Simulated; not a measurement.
# YB12, revPBE: a self-consistent calculation at fixed positions

Program: an electronic-structure code (development build), plane waves with its own PAW datasets. The cell is strained, with displaced atoms. It was generated, and needn't be a real material.

## Input

Lengths are in Å, energies in eV and positions fractional. Keys for the starting density, mixing and convergence are left out.

```yaml
crystal:
  lattice:
    - [-0.1507, 3.692822, 3.740289]
    - [3.811466, -0.146895, 3.736484]
    - [3.785787, 3.663338, -0.121216]
  atoms:
    - { symbol: "Y", position: [0.023785, 0.97664, 0.018681] }
    - { symbol: B, position: [0.813284, 0.484658, 0.490501] }
    - { symbol: B, position: [0.82399, 0.507939, 0.160297] }
    - { symbol: B, position: [0.448903, 0.827506, 0.178907] }
    - { symbol: B, position: [0.511985, 0.858581, 0.520591] }
    - { symbol: B, position: [0.15389, 0.496477, 0.449613] }
    - { symbol: B, position: [0.491532, 0.154109, 0.4844] }
    - { symbol: B, position: [0.507486, 0.168089, 0.833509] }
    - { symbol: B, position: [0.144781, 0.515148, 0.834656] }
    - { symbol: B, position: [0.145243, 0.892234, 0.503499] }
    - { symbol: B, position: [0.516047, 0.495508, 0.81643] }
    - { symbol: B, position: [0.472418, 0.504768, 0.172672] }
    - { symbol: B, position: [0.859503, 0.178412, 0.473141] }
kpoints:
  mp_grid: { grid: [4, 4, 4], shift: [0.0, 0.5, 0.0] }
magnetization:
  spin_polarized: false
scf:
  occupations: { method: fermi_dirac }
  lower_state_search: "off"
hamiltonian:
  pseudopotentials: { kind: paw }
  xc: revpbe
basis:
  ecutwfc: 420
```

## Result

- Free energy: -5732.9616 eV per cell, -440.9970 eV per atom (its zero depends on the PAW datasets)
- Energy extrapolated to zero smearing: -5732.9357 eV per cell
- Valence electrons: 47
- k-points at the start of the run: 32
- Spin: not polarised

Electrons near each atom are the smooth valence density's integral over a sphere (radii in Å: Y 1.40, B 1.15). The spheres may overlap, only waves up to 11 Å⁻¹ are summed, and the values aren't ionic charges.

| Atom | Electrons |
|---|---|
| Y 1 | 9.07 |
| B 2 | 3.67 |
| B 3 | 3.37 |
| B 4 | 3.23 |
| B 5 | 3.40 |
| B 6 | 3.17 |
| B 7 | 3.48 |
| B 8 | 3.06 |
| B 9 | 2.99 |
| B 10 | 3.28 |
| B 11 | 3.37 |
| B 12 | 3.55 |
| B 13 | 3.58 |

Long-wave Fourier components of the smooth valence density, as its integral over the cell times exp(-iG·r), in electrons:

| h k l | d, Å | Re | Im |
|---|---|---|---|
| 1 0 0 | 4.462 | 1.84 | -1.40 |
| 0 1 0 | 4.461 | 1.93 | 0.53 |
| 0 0 1 | 4.420 | 0.97 | -1.92 |
| 1 1 1 | 4.235 | 2.45 | -0.11 |
| 0 1 1 | 3.869 | 5.27 | 1.69 |
| 1 1 0 | 3.796 | 6.82 | -1.17 |
| 1 0 1 | 3.747 | 5.09 | -2.60 |
| 1 -1 0 | 2.757 | 0.88 | -2.01 |
| 1 0 -1 | 2.756 | 2.05 | -0.23 |
| 0 1 -1 | 2.711 | 0.71 | 1.43 |
| 1 2 1 | 2.665 | 2.11 | -0.04 |
| 1 1 2 | 2.631 | -0.22 | -2.21 |
| 2 1 1 | 2.625 | -0.30 | -0.98 |
| 1 -1 -1 | 2.368 | 5.42 | -0.92 |

This state isn't known to be the ground state.
